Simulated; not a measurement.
# Cu5Tb, a composed functional: a self-consistent calculation at fixed positions

Program: an electronic-structure code (development build), plane waves with its own PAW datasets. The cell is a known structure type with other elements put in, at an estimated volume. It was generated, and needn't be a real material.

## Input

Lengths are in Å, energies in eV and positions fractional. Keys for the starting density, mixing and convergence are left out.

```yaml
crystal:
  lattice:
    - [0.0, 3.520993, 3.520993]
    - [3.520993, 0.0, 3.520993]
    - [3.520993, 3.520993, 0.0]
  atoms:
    - { symbol: Cu, position: [0.625, 0.625, 0.625] }
    - { symbol: Cu, position: [0.125, 0.625, 0.625] }
    - { symbol: Cu, position: [0.625, 0.625, 0.125] }
    - { symbol: Cu, position: [0.625, 0.125, 0.625] }
    - { symbol: Tb, position: [0.0, 0.0, 0.0] }
    - { symbol: Cu, position: [0.25, 0.25, 0.25] }
kpoints:
  mp_grid: { grid: [3, 3, 3], shift: [0, 0, 0] }
magnetization:
  spin_polarized: false
scf:
  occupations: { method: fermi_dirac, width: 0.0589 }
hamiltonian:
  pseudopotentials: { kind: paw }
  xc:
    exchange: pbe
    correlation: pbe
    exx: { coeff: 0.152, omega: 0.263 }
basis:
  ecutwfc: 420
```

## Result

The hybrid ran on the mesh above. Its free energy and density were then corrected to a 5×5×5 mesh, by adding the change that a PBE run showed between the two meshes.

- Free energy: -43061.2880 eV per cell, -7176.8813 eV per atom (its zero depends on the PAW datasets)
- Valence electrons: 114
- Spin: not polarised

Electrons near each atom are the smooth valence density's integral over a sphere (radii in Å: Cu 1.40, Tb 1.40). The spheres may overlap, only waves up to 11 Å⁻¹ are summed, and the values aren't ionic charges.

| Atom | Electrons |
|---|---|
| Cu 1 | 18.75 |
| Cu 2 | 18.75 |
| Cu 3 | 18.75 |
| Cu 4 | 18.75 |
| Tb 5 | 16.67 |
| Cu 6 | 18.17 |

Long-wave Fourier components of the smooth valence density, as its integral over the cell times exp(-iG·r), in electrons:

| h k l | d, Å | Re | Im |
|---|---|---|---|
| 0 0 1 | 4.066 | -9.02 | 6.73 |
| 0 1 0 | 4.066 | -9.03 | 6.76 |
| 1 0 0 | 4.066 | -9.02 | 6.73 |
| 1 1 1 | 4.066 | -9.02 | -6.73 |
| 0 1 1 | 3.521 | -2.70 | -0.01 |
| 1 0 1 | 3.521 | -2.70 | 0.01 |
| 1 1 0 | 3.521 | -2.70 | -0.01 |
| 0 1 -1 | 2.490 | 23.0 | 0.00 |
| 1 0 -1 | 2.490 | 23.1 | 0.00 |
| 1 1 2 | 2.490 | 23.1 | 0.00 |
| 1 2 1 | 2.490 | 23.0 | 0.00 |
| 1 -1 0 | 2.490 | 23.0 | 0.00 |
| 2 1 1 | 2.490 | 23.1 | 0.00 |
| 0 1 2 | 2.123 | 25.1 | 28.7 |

This state isn't known to be the ground state.
